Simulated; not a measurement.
# Ta6Al2C4, r2SCAN: a self-consistent calculation at fixed positions

Program: an electronic-structure code (development build), plane waves with its own PAW datasets. The cell is strained, with displaced atoms. It was generated, and needn't be a real material.

## Input

Lengths are in Å, energies in eV and positions fractional. Keys for the starting density, mixing and convergence are left out.

```yaml
crystal:
  lattice:
    - [3.113038, 0.012069, -0.007333]
    - [-1.546067, 2.667177, -0.023803]
    - [-0.04541, -0.196425, 18.732068]
  atoms:
    - { symbol: Ta, position: [0.654412, 0.329405, 0.634391] }
    - { symbol: Ta, position: [0.33622, 0.668427, 0.133359] }
    - { symbol: Ta, position: [0.665325, 0.316361, 0.867141] }
    - { symbol: Ta, position: [0.330572, 0.67667, 0.366941] }
    - { symbol: Ta, position: [0.018355, 0.016359, 0.497676] }
    - { symbol: Ta, position: [0.997406, 0.016559, 0.000977] }
    - { symbol: Al, position: [0.01102, 0.981933, 0.7464] }
    - { symbol: Al, position: [0.014901, 0.008023, 0.249112] }
    - { symbol: C, position: [0.326221, 0.676733, 0.566866] }
    - { symbol: C, position: [0.668759, 0.332806, 0.06787] }
    - { symbol: C, position: [0.328379, 0.665799, 0.934638] }
    - { symbol: C, position: [0.663706, 0.308915, 0.433234] }
kpoints:
  mp_grid: { grid: [7, 7, 1], shift: [0.0, 0.5, 0.0] }
magnetization:
  spin_polarized: false
scf:
  occupations: { method: fermi_dirac }
  lower_state_search: "off"
hamiltonian:
  pseudopotentials: { kind: paw }
  xc: r2scan
basis:
  ecutwfc: 500
```

## Result

- Free energy: -61760.7395 eV per cell, -5146.7283 eV per atom (its zero depends on the PAW datasets)
- Energy extrapolated to zero smearing: -61760.7063 eV per cell
- Valence electrons: 100
- k-points at the start of the run: 25
- Spin: not polarised

Electrons near each atom are the smooth valence density's integral over a sphere (radii in Å: Ta 1.40, Al 1.40, C 1.06). The spheres may overlap, only waves up to 11 Å⁻¹ are summed, and the values aren't ionic charges.

| Atom | Electrons |
|---|---|
| Ta 1 | 11.50 |
| Ta 2 | 11.53 |
| Ta 3 | 11.45 |
| Ta 4 | 11.53 |
| Ta 5 | 11.80 |
| Ta 6 | 11.80 |
| Al 7 | 2.26 |
| Al 8 | 2.24 |
| C 9 | 4.17 |
| C 10 | 4.23 |
| C 11 | 4.20 |
| C 12 | 4.26 |

Long-wave Fourier components of the smooth valence density, as the integral over the cell of the density times exp(-iG·r), in electrons:

| h k l | d, Å | Re | Im |
|---|---|---|---|
| 0 0 1 | 18.729 | 0.03 | -0.27 |
| 0 0 2 | 9.364 | 23.9 | 0.00 |
| 0 0 3 | 6.243 | 0.29 | -0.87 |
| 0 0 4 | 4.682 | -16.7 | 0.97 |
| 0 0 5 | 3.746 | -0.33 | -0.85 |
| 0 0 6 | 3.122 | 13.1 | 0.28 |
| 1 0 0 | 2.699 | -3.96 | -0.99 |
| 1 -1 0 | 2.681 | -4.75 | 0.52 |
| 1 0 -1 | 2.677 | 11.5 | 1.39 |
| 0 0 7 | 2.676 | -0.04 | -0.40 |
| 0 1 0 | 2.673 | -2.22 | -1.39 |
| 1 0 1 | 2.666 | -11.1 | 0.68 |
| 1 -1 1 | 2.656 | 11.4 | 1.19 |
| 0 1 -1 | 2.654 | -12.0 | -0.23 |

This state isn't known to be the ground state.
